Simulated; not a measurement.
# CFH3, r2SCAN: a self-consistent calculation at fixed positions

Program: an electronic-structure code (development build), plane waves with its own PAW datasets. The system is an isolated atom, molecule or cluster in a periodic box.

## Input

Lengths are in Å, energies in eV and positions fractional. Keys for the starting density, mixing and convergence are left out.

```yaml
crystal:
  lattice:
    - [13.283478, 0.0, 0.0]
    - [0.0, 12.94165, 0.0]
    - [0.0, 0.0, 13.064486]
  atoms:
    - { symbol: C, position: [0.510214552, 0.506043555, 0.499012106] }
    - { symbol: F, position: [0.432896634, 0.464443534, 0.514437568] }
    - { symbol: H, position: [0.504154781, 0.555669265, 0.440153018] }
    - { symbol: H, position: [0.540904371, 0.546870843, 0.559846982] }
    - { symbol: H, position: [0.567103366, 0.444330735, 0.470019102] }
kpoints:
  mp_grid: { grid: [1, 1, 1], shift: [0.0, 0.0, 0.0] }
magnetization:
  spin_polarized: false
scf:
  occupations: { method: fermi_dirac }
  lower_state_search: "off"
hamiltonian:
  pseudopotentials: { kind: paw }
  xc: r2scan
basis:
  ecutwfc: 500
```

## Result

- Free energy: -1107.7709 eV per cell, -221.5542 eV per atom (its zero depends on the PAW datasets)
- Energy extrapolated to zero smearing: -1107.7709 eV per cell
- Valence electrons: 14
- k-points at the start of the run: 1
- Spin: not polarised

Electrons near each atom are the smooth valence density's integral over a sphere (radii in Å: C 1.06, F 0.96, H 0.66). The spheres may overlap, only waves up to 11 Å⁻¹ are summed, and the values aren't ionic charges.

| Atom | Electrons |
|---|---|
| C 1 | 5.93 |
| F 2 | 7.13 |
| H 3 | 1.03 |
| H 4 | 0.97 |
| H 5 | 0.83 |

Long-wave Fourier components of the smooth valence density, as its integral over the cell times exp(-iG·r), in electrons:

| h k l | d, Å | Re | Im |
|---|---|---|---|
| 1 0 0 | 13.284 | -13.0 | -1.95 |
| 0 0 1 | 13.065 | -13.5 | 0.43 |
| 0 1 0 | 12.942 | -13.4 | -1.15 |
| 1 0 1 | 9.314 | 12.8 | 1.57 |
| 1 0 -1 | 9.314 | 12.3 | 2.31 |
| 1 1 0 | 9.270 | 11.8 | 2.86 |
| 1 -1 0 | 9.270 | 13.0 | 0.92 |
| 0 1 1 | 9.194 | 13.0 | 0.73 |
| 0 1 -1 | 9.194 | 12.8 | 1.58 |
| 1 1 1 | 7.560 | -11.8 | -2.60 |
| 1 1 -1 | 7.560 | -11.1 | -3.14 |
| 1 -1 1 | 7.560 | -12.7 | -0.42 |
| 1 -1 -1 | 7.560 | -12.4 | -1.36 |
| 2 0 0 | 6.642 | 10.2 | 3.36 |

This state isn't known to be the ground state.
